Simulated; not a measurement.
# O6CoReSr2, PBE +U: a self-consistent calculation at fixed positions

Program: an electronic-structure code (development build), plane waves with its own PAW datasets. The cell matches entry 4031263 of the Crystallography Open Database, at 0.968 times its volume per atom.

## Input

Lengths are in Å, energies in eV and positions fractional. Keys for the starting density, mixing and convergence are left out.

```yaml
crystal:
  lattice:
    - [-2.7510809, 2.7510809, 3.93224908]
    - [2.7510809, -2.7510809, 3.93224908]
    - [2.7510809, 2.7510809, -3.93224908]
  atoms:
    - { symbol: O, position: [0.2282, 0.2897, 0.5179] }
    - { symbol: O, position: [0.2897, 0.7718, 0.0615] }
    - { symbol: O, position: [0.7718, 0.7103, 0.4821] }
    - { symbol: O, position: [0.7103, 0.2282, 0.9385] }
    - { symbol: Co, position: [0.0, 0.0, 0.0], spin: 3.0 }
    - { symbol: Re, position: [0.5, 0.5, 0.0], spin: 2.0 }
    - { symbol: Sr, position: [0.75, 0.25, 0.5] }
    - { symbol: Sr, position: [0.25, 0.75, 0.5] }
    - { symbol: O, position: [0.2575, 0.2575, 0.0] }
    - { symbol: O, position: [0.7425, 0.7425, 0.0] }
kpoints:
  mp_grid: { grid: [4, 4, 5], shift: [0.0, 0.0, 0.0] }
magnetization:
  spin_polarized: true
scf:
  occupations: { method: fermi_dirac, width: 0.01 }
hamiltonian:
  pseudopotentials: { kind: paw }
  xc: pbe
  hubbard:
    projectors: all-electron-ortho-atomic
    sites: [{ species: Co, l: d, u_eff: 4.29 }]
basis:
  ecutwfc: 420
```

## Result

- Free energy: -26491.5114 eV per cell, -2649.1511 eV per atom (its zero depends on the PAW datasets)
- Energy extrapolated to zero smearing: -26491.5110 eV per cell
- Valence electrons: 88
- k-points at the start of the run: 42
- Spin: collinear
- Total spin moment of the cell: about 2.0 μB

Electrons near each atom are the smooth valence density's integral over a sphere (radii in Å: O 0.95, Co 1.39, Re 1.40, Sr 1.40). The spheres may overlap, only waves up to 11 Å⁻¹ are summed, and the values aren't ionic charges. The spin moments are the program's own, from other spheres that don't overlap.

| Atom | Electrons | Spin moment, μB |
|---|---|---|
| O 1 | 5.79 | 0.01 |
| O 2 | 5.79 | 0.01 |
| O 3 | 5.79 | 0.01 |
| O 4 | 5.79 | 0.01 |
| Co 5 | 16.87 | 2.51 |
| Re 6 | 14.99 | -0.36 |
| Sr 7 | 8.07 | -0.01 |
| Sr 8 | 8.07 | -0.01 |
| O 9 | 5.77 | 0.01 |
| O 10 | 5.77 | 0.01 |

Eigenvalues of the Hubbard occupation matrices (spin up; spin down):

- Co 5 3d: 0.99 0.99 0.99 0.99 0.99; 0.11 0.12 0.14 0.98 0.98

Long-wave Fourier components of the smooth valence density, as its integral over the cell times exp(-iG·r), in electrons:

| h k l | d, Å | Re | Im |
|---|---|---|---|
| 0 1 0 | 4.508 | 1.87 | 0.00 |
| 0 1 -1 | 4.508 | 1.87 | 0.00 |
| 1 0 0 | 4.508 | 1.89 | 0.00 |
| 1 0 -1 | 4.508 | 1.87 | 0.00 |
| 1 1 -1 | 3.932 | 22.1 | 0.00 |
| 0 0 1 | 3.891 | 21.3 | 0.00 |
| 1 -1 0 | 3.891 | 21.3 | 0.00 |
| 0 2 -1 | 2.766 | 18.5 | 0.00 |
| 1 1 0 | 2.766 | 18.6 | 0.00 |
| 1 1 -2 | 2.766 | 18.5 | 0.00 |
| 2 0 -1 | 2.766 | 18.6 | 0.00 |
| 1 -1 1 | 2.751 | 20.4 | 0.00 |
| 1 -1 -1 | 2.751 | 20.4 | 0.00 |
| 1 2 -2 | 2.367 | 5.08 | 0.00 |

This state isn't known to be the ground state.
